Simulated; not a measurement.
# Cu2CaS2, a composed functional: a self-consistent calculation at fixed positions

Program: an electronic-structure code (development build), plane waves with its own PAW datasets. The cell is strained, with displaced atoms. It was generated, and needn't be a real material.

## Input

Lengths are in Å, energies in eV and positions fractional. Keys for the starting density, mixing and convergence are left out.

```yaml
crystal:
  lattice:
    - [2.002772, 3.465889, 0.005809]
    - [-2.006344, 3.467951, 0.007853]
    - [-0.003384, 0.01306, 6.649686]
  atoms:
    - { symbol: Cu, position: [0.331835, 0.293228, 0.36523], spin: 1.0 }
    - { symbol: Cu, position: [0.581816, 0.646817, 0.637853], spin: 1.0 }
    - { symbol: Ca, position: [0.999319, 0.929314, 0.992411] }
    - { symbol: S, position: [0.39349, 0.265711, 0.742207] }
    - { symbol: S, position: [0.64396, 0.600529, 0.27753] }
kpoints:
  mp_grid: { grid: [3, 3, 2], shift: [0, 0, 0] }
magnetization:
  spin_polarized: true
scf:
  occupations: { method: fermi_dirac }
hamiltonian:
  pseudopotentials: { kind: paw }
  xc: { exchange: pbesol, correlation: pbesol, exx: { coeff: 0.26 } }
basis:
  ecutwfc: 420
```

## Result

The hybrid ran on the mesh above. Its free energy and density were then corrected to a 5×5×3 mesh, by adding the change that a PBEsol run showed between the two meshes.

- Free energy: -16785.8328 eV per cell, -3357.1666 eV per atom (its zero depends on the PAW datasets)
- Valence electrons: 60
- k-points at the start of the run: 10
- Spin: collinear, with every site's spin moment under 0.01 μB

Electrons near each atom are the smooth valence density's integral over a sphere (radii in Å: Cu 1.40, Ca 1.40, S 1.32). The spheres may overlap, only waves up to 11 Å⁻¹ are summed, and the values aren't ionic charges.

| Atom | Electrons |
|---|---|
| Cu 1 | 18.58 |
| Cu 2 | 18.74 |
| Ca 3 | 8.39 |
| S 4 | 5.56 |
| S 5 | 5.48 |

Long-wave Fourier components of the smooth valence density, as its integral over the cell times exp(-iG·r), in electrons:

| h k l | d, Å | Re | Im |
|---|---|---|---|
| 0 0 1 | 6.650 | -16.0 | 0.69 |
| 0 1 0 | 3.472 | -10.9 | -1.26 |
| 1 0 0 | 3.469 | -19.5 | -5.31 |
| 1 1 0 | 3.467 | -4.88 | -2.15 |
| 0 0 2 | 3.325 | -4.40 | 1.45 |
| 0 1 1 | 3.082 | -1.50 | 2.43 |
| 1 1 1 | 3.079 | 24.6 | 13.4 |
| 1 0 1 | 3.077 | 7.81 | -1.01 |
| 1 0 -1 | 3.074 | 30.5 | 8.12 |
| 0 1 -1 | 3.074 | 29.3 | 5.73 |
| 1 1 -1 | 3.069 | -3.07 | -2.64 |
| 0 1 2 | 2.405 | 29.3 | 6.80 |
| 1 1 2 | 2.404 | -15.8 | -7.34 |
| 1 0 2 | 2.402 | 26.4 | 5.24 |

This state isn't known to be the ground state.
